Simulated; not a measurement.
# Bi4Tl4S4, r2SCAN: a self-consistent calculation at fixed positions

Program: an electronic-structure code (development build), plane waves with its own PAW datasets. The cell is a known structure type with other elements put in, then strained and with its atoms displaced. It was generated, and needn't be a real material.

## Input

Lengths are in Å, energies in eV and positions fractional. Keys for the starting density, mixing and convergence are left out.

```yaml
crystal:
  lattice:
    - [8.193596, -0.033614, -0.033581]
    - [-0.016313, 3.974034, -0.008835]
    - [-0.040829, -0.022134, 9.991183]
  atoms:
    - { symbol: Bi, position: [0.877624, 0.219068, 0.387755] }
    - { symbol: Bi, position: [0.616489, 0.721067, 0.862891] }
    - { symbol: Bi, position: [0.400964, 0.267251, 0.113538] }
    - { symbol: Bi, position: [0.112162, 0.698389, 0.64865] }
    - { symbol: Tl, position: [0.020268, 0.765134, 0.162102] }
    - { symbol: Tl, position: [0.511123, 0.239218, 0.662895] }
    - { symbol: Tl, position: [0.520322, 0.724884, 0.328378] }
    - { symbol: Tl, position: [0.984503, 0.218273, 0.823787] }
    - { symbol: S, position: [0.190257, 0.204704, 0.434911] }
    - { symbol: S, position: [0.279822, 0.805618, 0.950543] }
    - { symbol: S, position: [0.66665, 0.282747, 0.053618] }
    - { symbol: S, position: [0.85681, 0.772048, 0.554636] }
kpoints:
  mp_grid: { grid: [3, 5, 2], shift: [0.0, 0.0, 0.0] }
magnetization:
  spin_polarized: false
scf:
  occupations: { method: methfessel_paxton, width: 0.01 }
  lower_state_search: "off"
hamiltonian:
  pseudopotentials: { kind: paw }
  xc: r2scan
basis:
  ecutwfc: 500
```

## Result

- Free energy: -99098.6676 eV per cell, -8258.2223 eV per atom (its zero depends on the PAW datasets)
- Energy extrapolated to zero smearing: -99098.6677 eV per cell
- Valence electrons: 136
- k-points at the start of the run: 16
- Spin: not polarised

Electrons near each atom are the smooth valence density's integral over a sphere (radii in Å: Bi 1.40, Tl 1.40, S 1.32). The spheres may overlap, only waves up to 11 Å⁻¹ are summed, and the values aren't ionic charges.

| Atom | Electrons |
|---|---|
| Bi 1 | 12.88 |
| Bi 2 | 12.83 |
| Bi 3 | 13.00 |
| Bi 4 | 12.98 |
| Tl 5 | 11.21 |
| Tl 6 | 11.28 |
| Tl 7 | 11.25 |
| Tl 8 | 11.34 |
| S 9 | 5.21 |
| S 10 | 5.24 |
| S 11 | 5.49 |
| S 12 | 5.56 |

Long-wave Fourier components of the smooth valence density, as its integral over the cell times exp(-iG·r), in electrons:

| h k l | d, Å | Re | Im |
|---|---|---|---|
| 0 0 1 | 9.991 | 0.64 | 3.37 |
| 1 0 0 | 8.193 | 0.56 | 2.28 |
| 1 0 -1 | 6.361 | -12.0 | -6.18 |
| 1 0 1 | 6.310 | -13.5 | -0.07 |
| 0 0 2 | 4.995 | -8.72 | -0.78 |
| 1 0 -2 | 4.281 | 19.1 | -1.06 |
| 1 0 2 | 4.250 | -20.5 | 0.19 |
| 2 0 0 | 4.097 | 32.3 | -5.32 |
| 0 1 0 | 3.974 | -0.25 | -0.44 |
| 2 0 -1 | 3.801 | -19.7 | -3.00 |
| 2 0 1 | 3.780 | 19.5 | -1.79 |
| 0 1 -1 | 3.698 | 1.69 | 2.96 |
| 0 1 1 | 3.687 | -3.47 | 0.13 |
| 1 -1 0 | 3.587 | 2.71 | -2.71 |

This state isn't known to be the ground state.
